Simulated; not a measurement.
# Ca4As2, r2SCAN: a self-consistent calculation at fixed positions

Program: an electronic-structure code (development build), plane waves with its own PAW datasets. The cell is a crystal's, with a point defect. It was generated, and needn't be a real material.

## Input

Lengths are in Å, energies in eV and positions fractional. Keys for the starting density, mixing and convergence are left out.

```yaml
crystal:
  lattice:
    - [0.079203, 4.603972, 0.028423]
    - [4.708501, 0.079203, -0.037281]
    - [2.456497, 2.293827, -8.167375]
  atoms:
    - { symbol: Ca, position: [0.479328, 0.999505, 0.988902] }
    - { symbol: As, position: [0.92657, 0.505899, 0.02138] }
    - { symbol: Ca, position: [0.29201, 0.279991, 0.316886] }
    - { symbol: Ca, position: [0.623642, 0.667843, 0.686059] }
    - { symbol: Ca, position: [0.133386, 0.171662, 0.744142] }
    - { symbol: As, position: [0.830279, 0.826947, 0.290974] }
kpoints:
  mp_grid: { grid: [4, 4, 3], shift: [0.5, 0.5, 0.5] }
magnetization:
  spin_polarized: false
scf:
  occupations: { method: fermi_dirac }
  lower_state_search: "off"
hamiltonian:
  pseudopotentials: { kind: paw }
  xc: r2scan
basis:
  ecutwfc: 500
```

## Result

- Free energy: -17017.8600 eV per cell, -2836.3100 eV per atom (its zero depends on the PAW datasets)
- Energy extrapolated to zero smearing: -17017.8083 eV per cell
- Valence electrons: 70
- k-points at the start of the run: 24
- Spin: not polarised

Electrons near each atom are the smooth valence density's integral over a sphere (radii in Å: Ca 1.40, As 1.40). The spheres may overlap, only waves up to 11 Å⁻¹ are summed, and the values aren't ionic charges.

| Atom | Electrons |
|---|---|
| Ca 1 | 8.46 |
| As 2 | 13.94 |
| Ca 3 | 8.31 |
| Ca 4 | 8.43 |
| Ca 5 | 8.51 |
| As 6 | 13.89 |

Long-wave Fourier components of the smooth valence density, as its integral over the cell times exp(-iG·r), in electrons:

| h k l | d, Å | Re | Im |
|---|---|---|---|
| 0 0 1 | 8.162 | 11.8 | -5.92 |
| 0 1 1 | 4.541 | 0.19 | -3.72 |
| 0 1 0 | 4.503 | -0.75 | 4.28 |
| 1 0 0 | 4.444 | 7.66 | 8.39 |
| 1 0 1 | 4.415 | 10.5 | -3.31 |
| 0 0 2 | 4.081 | -8.41 | 3.57 |
| 0 1 2 | 3.588 | -5.85 | 5.32 |
| 1 0 -1 | 3.535 | -0.47 | 7.90 |
| 0 1 -1 | 3.532 | -9.14 | 0.30 |
| 1 0 2 | 3.492 | 2.81 | 2.05 |
| 1 1 1 | 3.348 | 10.0 | 2.01 |
| 1 -1 0 | 3.235 | 12.4 | -3.52 |
| 1 1 2 | 3.100 | -14.8 | -8.65 |
| 1 1 0 | 3.095 | -29.1 | -4.66 |

This state isn't known to be the ground state.
